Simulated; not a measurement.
# C3Mo2Ho2, PBE +U: a self-consistent calculation at fixed positions

Program: an electronic-structure code (development build), plane waves with its own PAW datasets. The cell matches entry 1521828 of the Crystallography Open Database, at 0.970 times its volume per atom.

## Input

Lengths are in Å, energies in eV and positions fractional. Keys for the starting density, mixing and convergence are left out.

```yaml
crystal:
  lattice:
    - [5.7486561, 1.64318723, 0.0]
    - [5.7486561, -1.64318723, 0.0]
    - [2.06304302, 0.0, -5.20984826]
  atoms:
    - { symbol: C, position: [0.7501, 0.7501, 0.7278], spin: 0.0 }
    - { symbol: C, position: [0.2499, 0.2499, 0.2722], spin: 0.0 }
    - { symbol: C, position: [0.0, 0.0, 0.0], spin: 0.0 }
    - { symbol: Mo, position: [0.1511, 0.1511, 0.6689], spin: 2.0 }
    - { symbol: Mo, position: [0.8489, 0.8489, 0.3311], spin: 2.0 }
    - { symbol: Ho, position: [0.3902, 0.3902, 0.8301], spin: 4.0 }
    - { symbol: Ho, position: [0.6098, 0.6098, 0.1699], spin: 4.0 }
kpoints:
  mp_grid: { grid: [6, 6, 4], shift: [0.0, 0.0, 0.0] }
magnetization:
  spin_polarized: true
scf:
  occupations: { method: gaussian, width: 0.0334 }
hamiltonian:
  pseudopotentials: { kind: paw }
  xc: pbe
  hubbard:
    projectors: all-electron-ortho-atomic
    sites: [{ species: Ho, l: f, u_eff: 2.37 }]
basis:
  ecutwfc: 420
```

## Result

- Free energy: -33304.7128 eV per cell, -4757.8161 eV per atom (its zero depends on the PAW datasets)
- Energy extrapolated to zero smearing: -33304.7121 eV per cell
- Valence electrons: 82
- k-points at the start of the run: 76 (the crystal's symmetry wasn't imposed)
- Spin: collinear
- Total spin moment of the cell: about 7.9 μB

Electrons near each atom are the smooth valence density's integral over a sphere (radii in Å: C 1.06, Mo 1.40, Ho 1.40). The spheres may overlap, only waves up to 11 Å⁻¹ are summed, and the values aren't ionic charges. The spin moments are the program's own, from other spheres that don't overlap.

| Atom | Electrons | Spin moment, μB |
|---|---|---|
| C 1 | 3.98 | -0.01 |
| C 2 | 3.98 | -0.01 |
| C 3 | 3.98 | -0.01 |
| Mo 4 | 13.14 | -0.02 |
| Mo 5 | 13.14 | -0.02 |
| Ho 6 | 19.04 | 3.93 |
| Ho 7 | 19.04 | 3.93 |

Long-wave Fourier components of the smooth valence density, as its integral over the cell times exp(-iG·r), in electrons:

| h k l | d, Å | Re | Im |
|---|---|---|---|
| 1 1 0 | 5.345 | -4.00 | 0.00 |
| 0 0 1 | 5.210 | 8.58 | 0.00 |
| 1 1 1 | 4.693 | -0.90 | 0.00 |
| 1 1 -1 | 3.190 | 19.0 | 0.00 |
| 0 1 0 | 3.141 | -9.42 | 0.00 |
| 1 0 0 | 3.141 | -9.42 | 0.00 |
| 2 2 1 | 2.840 | -20.5 | 0.00 |
| 0 1 1 | 2.829 | 8.71 | 0.00 |
| 1 0 1 | 2.829 | 8.71 | 0.00 |
| 1 1 2 | 2.779 | -26.1 | 0.00 |
| 2 2 0 | 2.672 | -27.2 | 0.00 |
| 0 0 2 | 2.605 | -21.5 | 0.00 |
| 0 1 -1 | 2.570 | -29.1 | 0.00 |
| 1 0 -1 | 2.570 | -29.1 | 0.00 |

This state isn't known to be the ground state. An open f shell has many self-consistent states, and a run often ends in a higher one.
